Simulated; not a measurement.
# Se4In4, PBE: a self-consistent calculation at fixed positions

Program: an electronic-structure code (development build), plane waves with its own PAW datasets. The cell is strained, with displaced atoms. It was generated, and needn't be a real material.

## Input

Lengths are in Å, energies in eV and positions fractional. Keys for the starting density, mixing and convergence are left out.

```yaml
crystal:
  lattice:
    - [10.905557, -0.054674, 0.004525]
    - [-0.020391, 4.139412, -0.055391]
    - [0.224752, -0.063173, 4.544563]
  atoms:
    - { symbol: Se, position: [0.163443, 0.472018, 0.451682] }
    - { symbol: Se, position: [0.832711, 0.516453, 0.542218] }
    - { symbol: Se, position: [0.354213, 0.011026, 0.982523] }
    - { symbol: Se, position: [0.655134, 0.999892, 0.019265] }
    - { symbol: In, position: [0.389407, 0.549085, 0.656885] }
    - { symbol: In, position: [0.624784, 0.509442, 0.376811] }
    - { symbol: In, position: [0.111263, 0.958264, 0.899128] }
    - { symbol: In, position: [0.880104, 0.984118, 0.116108] }
kpoints:
  mp_grid: { grid: [2, 4, 4], shift: [0.0, 0.5, 0.0] }
magnetization:
  spin_polarized: false
scf:
  occupations: { method: fermi_dirac, width: 0.0449 }
  lower_state_search: "off"
hamiltonian:
  pseudopotentials: { kind: paw }
  xc: pbe
basis:
  ecutwfc: 420
```

## Result

- Free energy: -44270.3952 eV per cell, -5533.7994 eV per atom (its zero depends on the PAW datasets)
- Energy extrapolated to zero smearing: -44270.3952 eV per cell
- Valence electrons: 116
- k-points at the start of the run: 16
- Spin: not polarised

Electrons near each atom are the smooth valence density's integral over a sphere (radii in Å: Se 1.40, In 1.40). The spheres may overlap, only waves up to 11 Å⁻¹ are summed, and the values aren't ionic charges.

| Atom | Electrons |
|---|---|
| Se 1 | 14.94 |
| Se 2 | 15.07 |
| Se 3 | 15.11 |
| Se 4 | 15.11 |
| In 5 | 11.55 |
| In 6 | 11.60 |
| In 7 | 11.36 |
| In 8 | 11.45 |

Long-wave Fourier components of the smooth valence density, as its integral over the cell times exp(-iG·r), in electrons:

| h k l | d, Å | Re | Im |
|---|---|---|---|
| 1 0 0 | 10.892 | -2.20 | 2.02 |
| 2 0 0 | 5.446 | -18.0 | 0.13 |
| 0 0 1 | 4.543 | 3.52 | -0.06 |
| 1 0 1 | 4.269 | 6.25 | -3.37 |
| 0 1 0 | 4.138 | 0.32 | 5.00 |
| 1 0 -1 | 4.121 | -21.4 | 0.65 |
| 1 -1 0 | 3.879 | 0.59 | -0.14 |
| 1 1 0 | 3.857 | -2.26 | -0.14 |
| 3 0 0 | 3.631 | -0.69 | -5.12 |
| 2 0 1 | 3.577 | -6.45 | 3.73 |
| 2 0 -1 | 3.406 | 14.9 | -0.36 |
| 2 -1 0 | 3.308 | 6.97 | 0.01 |
| 2 1 0 | 3.281 | 1.54 | 2.82 |
| 0 1 -1 | 3.101 | 67.9 | 1.78 |

This state isn't known to be the ground state.
